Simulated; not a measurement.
# Sc12Sn4B4, r2SCAN: a self-consistent calculation at fixed positions

Program: an electronic-structure code (development build), plane waves with its own PAW datasets. The cell is disordered. It was generated, and needn't be a real material.

## Input

Lengths are in Å, energies in eV and positions fractional. Keys for the starting density, mixing and convergence are left out.

```yaml
crystal:
  lattice:
    - [7.836434, 0.479868, 0.214265]
    - [0.786579, 7.690551, 0.186772]
    - [-0.932057, 0.892784, 6.717333]
  atoms:
    - { symbol: Sc, position: [0.53772, 0.272902, 0.460966] }
    - { symbol: Sc, position: [0.342797, 0.659176, 0.932995] }
    - { symbol: Sc, position: [0.11462, 0.107099, 0.738786] }
    - { symbol: Sc, position: [0.177366, 0.236925, 0.298443] }
    - { symbol: Sc, position: [0.845807, 0.897899, 0.865602] }
    - { symbol: Sc, position: [0.433363, 0.668216, 0.37173] }
    - { symbol: Sc, position: [0.398888, 0.999249, 0.078482] }
    - { symbol: Sc, position: [0.228436, 0.452678, 0.622244] }
    - { symbol: Sc, position: [0.076614, 0.634039, 0.212226] }
    - { symbol: Sc, position: [0.486506, 0.919609, 0.661004] }
    - { symbol: Sc, position: [0.686142, 0.208375, 0.086831] }
    - { symbol: Sc, position: [0.712581, 0.584331, 0.119421] }
    - { symbol: Sn, position: [0.139064, 0.822616, 0.525587] }
    - { symbol: Sn, position: [0.650713, 0.532493, 0.725323] }
    - { symbol: Sn, position: [0.873798, 0.351505, 0.462735] }
    - { symbol: Sn, position: [0.973362, 0.414153, 0.882676] }
    - { symbol: B, position: [0.903146, 0.047899, 0.466272] }
    - { symbol: B, position: [0.990875, 0.048783, 0.148352] }
    - { symbol: B, position: [0.772272, 0.239892, 0.747461] }
    - { symbol: B, position: [0.630314, 0.978505, 0.359101] }
kpoints:
  mp_grid: { grid: [3, 3, 3], shift: [0.0, 0.0, 0.0] }
magnetization:
  spin_polarized: false
scf:
  occupations: { method: fermi_dirac }
  lower_state_search: "off"
hamiltonian:
  pseudopotentials: { kind: paw }
  xc: r2scan
basis:
  ecutwfc: 500
```

## Result

- Free energy: -50461.3377 eV per cell, -2523.0669 eV per atom (its zero depends on the PAW datasets)
- Energy extrapolated to zero smearing: -50461.0601 eV per cell
- Valence electrons: 200
- k-points at the start of the run: 14
- Spin: not polarised

Electrons near each atom are the smooth valence density's integral over a sphere (radii in Å: Sc 1.40, Sn 1.40, B 1.15). The spheres may overlap, only waves up to 11 Å⁻¹ are summed, and the values aren't ionic charges.

| Atom | Electrons |
|---|---|
| Sc 1 | 9.67 |
| Sc 2 | 9.58 |
| Sc 3 | 9.73 |
| Sc 4 | 9.60 |
| Sc 5 | 9.44 |
| Sc 6 | 9.72 |
| Sc 7 | 9.52 |
| Sc 8 | 9.69 |
| Sc 9 | 9.62 |
| Sc 10 | 9.59 |
| Sc 11 | 9.59 |
| Sc 12 | 9.67 |
| Sn 13 | 12.58 |
| Sn 14 | 12.65 |
| Sn 15 | 12.67 |
| Sn 16 | 12.53 |
| B 17 | 2.52 |
| B 18 | 2.37 |
| B 19 | 2.79 |
| B 20 | 2.45 |

Long-wave Fourier components of the smooth valence density, as its integral over the cell times exp(-iG·r), in electrons:

| h k l | d, Å | Re | Im |
|---|---|---|---|
| 1 0 0 | 7.686 | 4.85 | -1.65 |
| 0 1 0 | 7.532 | -15.9 | -4.84 |
| 0 0 1 | 6.718 | -10.1 | 9.11 |
| 1 1 0 | 5.940 | 11.4 | -24.2 |
| 0 1 1 | 5.464 | -0.95 | 8.24 |
| 1 0 -1 | 5.410 | 4.66 | 9.86 |
| 1 -1 0 | 4.953 | -20.6 | 2.84 |
| 1 0 1 | 4.768 | -2.57 | 18.1 |
| 0 1 -1 | 4.659 | 5.70 | 7.34 |
| 1 1 1 | 4.512 | -2.57 | 0.88 |
| 1 -1 -1 | 4.397 | 6.31 | -8.21 |
| 1 1 -1 | 4.391 | -22.7 | -3.85 |
| 2 0 0 | 3.843 | 2.11 | -11.4 |
| 0 2 0 | 3.766 | 3.93 | 0.26 |

This state isn't known to be the ground state.
